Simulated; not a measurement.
# B2Fe4S6, r2SCAN: a self-consistent calculation at fixed positions

Program: an electronic-structure code (development build), plane waves with its own PAW datasets. The cell is a known structure type with other elements put in, at an estimated volume. It was generated, and needn't be a real material.

## Input

Lengths are in Å, energies in eV and positions fractional. Keys for the starting density, mixing and convergence are left out.

```yaml
crystal:
  lattice:
    - [3.980135, 5.083752, 0.0]
    - [3.980135, -5.083752, 0.0]
    - [0.0, 0.0, -4.790572]
  atoms:
    - { symbol: B, position: [0.6859, 0.3141, 0.75] }
    - { symbol: B, position: [0.3141, 0.6859, 0.25] }
    - { symbol: Fe, position: [0.8464, 0.8464, 0.0] }
    - { symbol: Fe, position: [0.1536, 0.1536, 0.5] }
    - { symbol: Fe, position: [0.1536, 0.1536, 0.0] }
    - { symbol: Fe, position: [0.8464, 0.8464, 0.5] }
    - { symbol: S, position: [0.5842, 0.8306, 0.75] }
    - { symbol: S, position: [0.4158, 0.1694, 0.25] }
    - { symbol: S, position: [0.8306, 0.5842, 0.25] }
    - { symbol: S, position: [0.1694, 0.4158, 0.75] }
    - { symbol: S, position: [0.1147, 0.8853, 0.75] }
    - { symbol: S, position: [0.8853, 0.1147, 0.25] }
kpoints:
  mp_grid: { grid: [3, 3, 4], shift: [0.0, 0.0, 0.5] }
magnetization:
  spin_polarized: false
scf:
  occupations: { method: methfessel_paxton, width: 0.2117 }
  lower_state_search: "off"
hamiltonian:
  pseudopotentials: { kind: paw }
  xc: r2scan
basis:
  ecutwfc: 500
```

## Result

- Free energy: -23683.2915 eV per cell, -1973.6076 eV per atom (its zero depends on the PAW datasets)
- Energy extrapolated to zero smearing: -23683.2920 eV per cell
- Valence electrons: 106
- k-points at the start of the run: 8
- Spin: not polarised

Electrons near each atom are the smooth valence density's integral over a sphere (radii in Å: B 1.15, Fe 1.40, S 1.32). The spheres may overlap, only waves up to 11 Å⁻¹ are summed, and the values aren't ionic charges.

| Atom | Electrons |
|---|---|
| B 1 | 1.83 |
| B 2 | 1.83 |
| Fe 3 | 17.18 |
| Fe 4 | 17.18 |
| Fe 5 | 17.18 |
| Fe 6 | 17.18 |
| S 7 | 5.56 |
| S 8 | 5.56 |
| S 9 | 5.56 |
| S 10 | 5.56 |
| S 11 | 6.11 |
| S 12 | 6.11 |

Long-wave Fourier components of the smooth valence density, as its integral over the cell times exp(-iG·r), in electrons:

| h k l | d, Å | Re | Im |
|---|---|---|---|
| 0 1 0 | 6.268 | 35.2 | 0.00 |
| 1 0 0 | 6.268 | 35.2 | 0.00 |
| 1 -1 0 | 5.084 | 54.9 | 0.00 |
| 1 1 0 | 3.980 | -20.5 | 0.00 |
| 0 1 1 | 3.806 | -4.41 | 0.00 |
| 0 1 -1 | 3.806 | 4.41 | 0.00 |
| 1 0 1 | 3.806 | 4.41 | 0.00 |
| 1 0 -1 | 3.806 | -4.41 | 0.00 |
| 1 -1 1 | 3.486 | -4.46 | 0.00 |
| 1 -1 -1 | 3.486 | 4.46 | 0.00 |
| 0 2 0 | 3.134 | -17.6 | 0.00 |
| 2 0 0 | 3.134 | -17.6 | 0.00 |
| 1 -2 0 | 3.118 | 27.8 | 0.00 |
| 2 -1 0 | 3.118 | 27.8 | 0.00 |

This state isn't known to be the ground state.
